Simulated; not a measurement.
# Ga2CdS4, a composed functional: a self-consistent calculation at fixed positions

Program: an electronic-structure code (development build), plane waves with its own PAW datasets. The cell is strained, with displaced atoms. It was generated, and needn't be a real material.

## Input

Lengths are in Å, energies in eV and positions fractional. Keys for the starting density, mixing and convergence are left out.

```yaml
crystal:
  lattice:
    - [0.043507, 5.747659, -0.024036]
    - [5.603162, 0.043507, -0.049276]
    - [2.867847, 2.917295, -5.148421]
  atoms:
    - { symbol: Ga, position: [0.499661, 0.484303, 0.003792] }
    - { symbol: Ga, position: [0.750743, 0.25562, 0.500731] }
    - { symbol: Cd, position: [0.003352, 0.002717, 0.999169] }
    - { symbol: S, position: [0.406056, 0.402268, 0.716745] }
    - { symbol: S, position: [0.589292, 0.12421, 0.27975] }
    - { symbol: S, position: [0.88011, 0.870802, 0.717083] }
    - { symbol: S, position: [0.135556, 0.605613, 0.277139] }
kpoints:
  mp_grid: { grid: [2, 2, 2], shift: [0, 0, 0] }
magnetization:
  spin_polarized: false
scf:
  occupations: { method: methfessel_paxton, width: 0.0309 }
hamiltonian:
  pseudopotentials: { kind: paw }
  xc:
    exchange: pbe
    correlation: pbe
    exx: { coeff: 0.314, omega: 0.214 }
basis:
  ecutwfc: 420
```

## Result

The hybrid ran on the mesh above. Its free energy and density were then corrected to a 4×4×4 mesh, by adding the change that a PBE run showed between the two meshes.

- Free energy: -19442.4536 eV per cell, -2777.4934 eV per atom (its zero depends on the PAW datasets)
- Valence electrons: 70
- k-points at the start of the run: 8
- Spin: not polarised

Electrons near each atom are the smooth valence density's integral over a sphere (radii in Å: Ga 1.40, Cd 1.40, S 1.32). The spheres may overlap, only waves up to 11 Å⁻¹ are summed, and the values aren't ionic charges.

| Atom | Electrons |
|---|---|
| Ga 1 | 12.04 |
| Ga 2 | 12.17 |
| Cd 3 | 18.69 |
| S 4 | 5.38 |
| S 5 | 5.37 |
| S 6 | 5.33 |
| S 7 | 5.34 |

Long-wave Fourier components of the smooth valence density, as the integral over the cell of the density times exp(-iG·r), in electrons:

| h k l | d, Å | Re | Im |
|---|---|---|---|
| 0 0 1 | 5.111 | 13.5 | -0.17 |
| 1 0 1 | 5.027 | 4.59 | -10.6 |
| 1 0 0 | 4.992 | 4.69 | 10.2 |
| 0 1 1 | 4.949 | 5.49 | 9.69 |
| 0 1 0 | 4.877 | 4.66 | -11.9 |
| 1 1 1 | 4.042 | 15.7 | 0.28 |
| 1 -1 0 | 3.981 | 15.6 | -1.79 |
| 1 1 2 | 3.199 | 32.7 | -11.8 |
| 1 -1 -1 | 3.151 | 32.0 | -11.6 |
| 1 1 0 | 3.143 | 32.5 | 11.2 |
| 1 -1 1 | 3.131 | 32.1 | 10.3 |
| 1 0 2 | 2.942 | 5.51 | 9.18 |
| 0 1 2 | 2.934 | 4.78 | -9.31 |
| 1 0 -1 | 2.920 | 5.39 | -9.50 |

This state isn't known to be the ground state.
